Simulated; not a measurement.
# KCrF6Cs2, PBE +U: a self-consistent calculation at fixed positions

Program: an electronic-structure code (development build), plane waves with its own PAW datasets. The cell is disordered. It was generated, and needn't be a real material.

## Input

Lengths are in Å, energies in eV and positions fractional. Keys for the starting density, mixing and convergence are left out.

```yaml
crystal:
  lattice:
    - [5.773006, -0.28522, -0.664151]
    - [0.216172, 5.731822, -1.083433]
    - [0.708457, 1.046274, 5.598025]
  atoms:
    - { symbol: K, position: [0.336313, 0.832825, 0.214063] }
    - { symbol: Cr, position: [0.702578, 0.151499, 0.352723] }
    - { symbol: F, position: [0.15225, 0.518436, 0.43594] }
    - { symbol: F, position: [0.196782, 0.136001, 0.467218] }
    - { symbol: F, position: [0.847871, 0.48625, 0.526691] }
    - { symbol: F, position: [0.68701, 0.293069, 0.688974] }
    - { symbol: F, position: [0.415866, 0.984675, 0.612159] }
    - { symbol: F, position: [0.041045, 0.146445, 0.237536] }
    - { symbol: Cs, position: [0.256403, 0.349538, 0.870928] }
    - { symbol: Cs, position: [0.822743, 0.856136, 0.823803] }
kpoints:
  mp_grid: { grid: [3, 3, 3], shift: [0.5, 0.0, 0.0] }
magnetization:
  spin_polarized: false
scf:
  occupations: { method: fermi_dirac, width: 0.0891 }
  lower_state_search: "off"
hamiltonian:
  pseudopotentials: { kind: paw }
  xc: pbe
  hubbard:
    projectors: all-electron-ortho-atomic
    sites: [{ species: Cr, l: d, u: 2.87, j: 0.91 }]
basis:
  ecutwfc: 420
```

## Result

- Free energy: -21096.1052 eV per cell, -2109.6105 eV per atom (its zero depends on the PAW datasets)
- Energy extrapolated to zero smearing: -21095.9489 eV per cell
- Valence electrons: 83
- k-points at the start of the run: 14
- Spin: not polarised

Electrons near each atom are the smooth valence density's integral over a sphere (radii in Å: K 1.40, Cr 1.40, F 0.96, Cs 1.40). The spheres may overlap, only waves up to 11 Å⁻¹ are summed, and the values aren't ionic charges.

| Atom | Electrons |
|---|---|
| K 1 | 7.95 |
| Cr 2 | 12.86 |
| F 3 | 6.64 |
| F 4 | 6.70 |
| F 5 | 6.63 |
| F 6 | 6.69 |
| F 7 | 6.68 |
| F 8 | 6.71 |
| Cs 9 | 6.74 |
| Cs 10 | 6.72 |

Eigenvalues of the Hubbard occupation matrices (for one spin):

- Cr 2 3d: 0.06 0.13 0.31 0.87 0.98

Long-wave Fourier components of the smooth valence density, as its integral over the cell times exp(-iG·r), in electrons:

| h k l | d, Å | Re | Im |
|---|---|---|---|
| 0 1 0 | 5.837 | 10.8 | -19.5 |
| 1 0 0 | 5.818 | 3.14 | -0.58 |
| 0 0 1 | 5.739 | -24.7 | -5.49 |
| 1 1 0 | 4.141 | -1.95 | -3.06 |
| 1 -1 0 | 4.101 | -16.1 | 2.33 |
| 0 1 1 | 4.097 | -2.16 | 2.99 |
| 1 0 1 | 4.090 | -7.55 | -8.72 |
| 0 1 -1 | 4.087 | 2.92 | 19.3 |
| 1 0 -1 | 4.081 | 4.89 | 2.10 |
| 1 1 1 | 3.363 | -0.93 | -5.51 |
| 1 1 -1 | 3.353 | 8.93 | 13.9 |
| 1 -1 -1 | 3.337 | 5.33 | -0.27 |
| 1 -1 1 | 3.336 | 27.0 | 11.7 |
| 0 2 0 | 2.918 | 2.18 | -5.93 |

A later search on this cell and these settings reached a state 7.4 meV per atom lower, so the state above isn't the ground state.
